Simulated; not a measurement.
# AgSb2F12, r2SCAN: a self-consistent calculation at fixed positions

Program: an electronic-structure code (development build), plane waves with its own PAW datasets. The cell is strained, with displaced atoms. It was generated, and needn't be a real material.

## Input

Lengths are in Å, energies in eV and positions fractional. Keys for the starting density, mixing and convergence are left out.

```yaml
crystal:
  lattice:
    - [5.120345, 0.033715, 0.013723]
    - [2.272056, 5.073418, 0.021508]
    - [0.184294, 2.375021, 8.32496]
  atoms:
    - { symbol: Ag, position: [0.506856, 0.502789, 0.498775] }
    - { symbol: Sb, position: [0.735173, 0.010382, 0.236923] }
    - { symbol: Sb, position: [0.265093, 0.993377, 0.76828] }
    - { symbol: F, position: [0.346522, 0.229026, 0.222804] }
    - { symbol: F, position: [0.650182, 0.768204, 0.772658] }
    - { symbol: F, position: [0.774822, 0.222603, 0.371253] }
    - { symbol: F, position: [0.2232, 0.771252, 0.629028] }
    - { symbol: F, position: [0.68884, 0.773132, 0.132721] }
    - { symbol: F, position: [0.307205, 0.227709, 0.865218] }
    - { symbol: F, position: [0.792457, 0.234409, 0.057441] }
    - { symbol: F, position: [0.208725, 0.761104, 0.93576] }
    - { symbol: F, position: [0.698124, 0.771153, 0.434438] }
    - { symbol: F, position: [0.304125, 0.232325, 0.571623] }
    - { symbol: F, position: [0.114569, 0.794975, 0.286963] }
    - { symbol: F, position: [0.883652, 0.20911, 0.707304] }
kpoints:
  mp_grid: { grid: [4, 4, 2], shift: [0.0, 0.0, 0.5] }
magnetization:
  spin_polarized: false
scf:
  occupations: { method: fermi_dirac, width: 0.022 }
  lower_state_search: "off"
hamiltonian:
  pseudopotentials: { kind: paw }
  xc: r2scan
basis:
  ecutwfc: 500
```

## Result

- Free energy: -30317.0282 eV per cell, -2021.1352 eV per atom (its zero depends on the PAW datasets)
- Energy extrapolated to zero smearing: -30317.0200 eV per cell
- Valence electrons: 133
- k-points at the start of the run: 16
- Spin: not polarised

Electrons near each atom are the smooth valence density's integral over a sphere (radii in Å: Ag 1.40, Sb 1.40, F 0.96). The spheres may overlap, only waves up to 11 Å⁻¹ are summed, and the values aren't ionic charges.

| Atom | Electrons |
|---|---|
| Ag 1 | 17.86 |
| Sb 2 | 14.71 |
| Sb 3 | 14.82 |
| F 4 | 6.78 |
| F 5 | 6.78 |
| F 6 | 6.77 |
| F 7 | 6.74 |
| F 8 | 6.76 |
| F 9 | 6.80 |
| F 10 | 6.79 |
| F 11 | 6.82 |
| F 12 | 6.79 |
| F 13 | 6.78 |
| F 14 | 6.83 |
| F 15 | 6.83 |

Long-wave Fourier components of the smooth valence density, as the integral over the cell of the density times exp(-iG·r), in electrons:

| h k l | d, Å | Re | Im |
|---|---|---|---|
| 0 0 1 | 8.317 | -16.1 | 0.37 |
| 0 1 0 | 4.860 | 18.4 | 0.02 |
| 0 1 1 | 4.818 | 15.7 | -0.82 |
| 1 0 0 | 4.638 | -18.8 | 0.62 |
| 1 1 0 | 4.416 | 14.1 | -0.64 |
| 1 0 -1 | 4.225 | -16.3 | -1.28 |
| 1 1 1 | 4.190 | 15.8 | -0.04 |
| 0 0 2 | 4.159 | -13.5 | 0.19 |
| 1 0 1 | 3.897 | 42.0 | -1.28 |
| 0 1 -1 | 3.766 | 15.9 | 0.09 |
| 0 1 2 | 3.708 | -39.4 | 0.79 |
| 1 1 -1 | 3.663 | -40.3 | 0.72 |
| 1 1 2 | 3.305 | 16.9 | 0.04 |
| 1 0 -2 | 3.254 | -15.7 | 1.41 |

This state isn't known to be the ground state.
